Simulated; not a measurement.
# Ag3La3V3, a composed functional: a self-consistent calculation at fixed positions

Program: an electronic-structure code (development build), plane waves with its own PAW datasets. The cell is a known structure type with other elements put in, at an estimated volume. It was generated, and needn't be a real material.

## Input

Lengths are in Å, energies in eV and positions fractional. Keys for the starting density, mixing and convergence are left out.

```yaml
crystal:
  lattice:
    - [7.117587, 0.0, 0.0]
    - [-3.558793, 6.164012, 0.0]
    - [0.0, 0.0, 4.119488]
  atoms:
    - { symbol: Ag, position: [0.0, 0.0, 0.0] }
    - { symbol: La, position: [0.5867, 0.0, 0.0] }
    - { symbol: La, position: [0.4133, 0.4133, 0.0] }
    - { symbol: La, position: [0.0, 0.5867, 0.0] }
    - { symbol: V, position: [0.2467, 0.0, 0.5] }
    - { symbol: V, position: [0.7533, 0.7533, 0.5] }
    - { symbol: V, position: [0.0, 0.2467, 0.5] }
    - { symbol: Ag, position: [0.3333, 0.6667, 0.5] }
    - { symbol: Ag, position: [0.6667, 0.3333, 0.5] }
kpoints:
  mp_grid: { grid: [3, 3, 5], shift: [0.0, 0.0, 0.5] }
magnetization:
  spin_polarized: false
scf:
  occupations: { method: methfessel_paxton, width: 0.031 }
  lower_state_search: "off"
hamiltonian:
  pseudopotentials: { kind: paw }
  xc:
    exchange: { pbe: { weight: 1.0, kappa: 1.051, mu: 0.1893 } }
    correlation: pbe
basis:
  ecutwfc: 420
```

## Result

- Free energy: -50086.0687 eV per cell, -5565.1187 eV per atom (its zero depends on the PAW datasets)
- Energy extrapolated to zero smearing: -50086.0688 eV per cell
- Valence electrons: 129
- k-points at the start of the run: 12
- Spin: not polarised

Electrons near each atom are the smooth valence density's integral over a sphere (radii in Å: Ag 1.40, La 1.40, V 1.40). The spheres may overlap, only waves up to 11 Å⁻¹ are summed, and the values aren't ionic charges.

| Atom | Electrons |
|---|---|
| Ag 1 | 18.43 |
| La 2 | 8.42 |
| La 3 | 8.42 |
| La 4 | 8.42 |
| V 5 | 12.03 |
| V 6 | 12.02 |
| V 7 | 12.03 |
| Ag 8 | 18.42 |
| Ag 9 | 18.42 |

Long-wave Fourier components of the smooth valence density, as its integral over the cell times exp(-iG·r), in electrons:

| h k l | d, Å | Re | Im |
|---|---|---|---|
| 1 0 0 | 6.164 | 6.08 | 0.00 |
| 0 1 0 | 6.164 | 6.08 | 0.00 |
| 1 -1 0 | 6.164 | 6.06 | 0.00 |
| 0 0 1 | 4.120 | -26.7 | 0.00 |
| 1 1 0 | 3.559 | 26.7 | -8.12 |
| 2 -1 0 | 3.559 | 26.7 | 8.12 |
| 1 -2 0 | 3.559 | 26.7 | -8.12 |
| 1 0 1 | 3.425 | 14.5 | 0.00 |
| 1 0 -1 | 3.425 | 14.5 | 0.00 |
| 0 1 1 | 3.425 | 14.5 | 0.00 |
| 0 1 -1 | 3.425 | 14.5 | 0.00 |
| 1 -1 1 | 3.425 | 14.6 | 0.00 |
| 1 -1 -1 | 3.425 | 14.6 | 0.00 |
| 2 0 0 | 3.082 | -0.35 | 0.00 |

This state isn't known to be the ground state.
